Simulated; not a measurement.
# Rb2O, HSE06: a self-consistent calculation at fixed positions

Program: an electronic-structure code (development build), plane waves with its own PAW datasets. The cell is a known structure type with other elements put in, at an estimated volume. It was generated, and needn't be a real material.

## Input

Lengths are in Å, energies in eV and positions fractional. Keys for the starting density, mixing and convergence are left out.

```yaml
crystal:
  lattice:
    - [0.0, 3.366462, 3.366462]
    - [3.366462, 0.0, 3.366462]
    - [3.366462, 3.366462, 0.0]
  atoms:
    - { symbol: Rb, position: [0.25, 0.25, 0.25] }
    - { symbol: Rb, position: [0.75, 0.75, 0.75] }
    - { symbol: O, position: [0.0, 0.0, 0.0] }
kpoints:
  mp_grid: { grid: [3, 3, 3], shift: [0, 0, 0] }
magnetization:
  spin_polarized: false
scf:
  occupations: { method: cold, width: 0.0686 }
hamiltonian:
  pseudopotentials: { kind: paw }
  xc: hse06
basis:
  ecutwfc: 420
```

## Result

The hybrid ran on the mesh above. Its free energy and density were then corrected to a 5×5×5 mesh, by adding the change that a PBE run showed between the two meshes.

- Free energy: -7106.8624 eV per cell, -2368.9541 eV per atom (its zero depends on the PAW datasets)
- Valence electrons: 24
- k-points at the start of the run: 4
- Spin: not polarised

Electrons near each atom are the smooth valence density's integral over a sphere (radii in Å: Rb 1.40, O 0.95). The spheres may overlap, only waves up to 11 Å⁻¹ are summed, and the values aren't ionic charges.

| Atom | Electrons |
|---|---|
| Rb 1 | 7.52 |
| Rb 2 | 7.52 |
| O 3 | 5.55 |

Long-wave Fourier components of the smooth valence density, as its integral over the cell times exp(-iG·r), in electrons:

| h k l | d, Å | Re | Im |
|---|---|---|---|
| 0 1 0 | 3.887 | 5.52 | 0.00 |
| 1 0 0 | 3.887 | 5.52 | 0.00 |
| 1 1 1 | 3.887 | 5.52 | 0.00 |
| 0 0 1 | 3.887 | 5.52 | 0.00 |
| 0 1 1 | 3.366 | -4.58 | 0.00 |
| 1 0 1 | 3.366 | -4.58 | 0.00 |
| 1 1 0 | 3.366 | -4.58 | 0.00 |
| 1 -1 0 | 2.380 | 9.39 | 0.00 |
| 0 1 -1 | 2.380 | 9.39 | 0.00 |
| 1 0 -1 | 2.380 | 9.39 | 0.00 |
| 1 1 2 | 2.380 | 9.39 | 0.00 |
| 1 2 1 | 2.380 | 9.39 | 0.00 |
| 2 1 1 | 2.380 | 9.39 | 0.00 |
| 1 -1 1 | 2.030 | 2.98 | 0.00 |

This state isn't known to be the ground state.
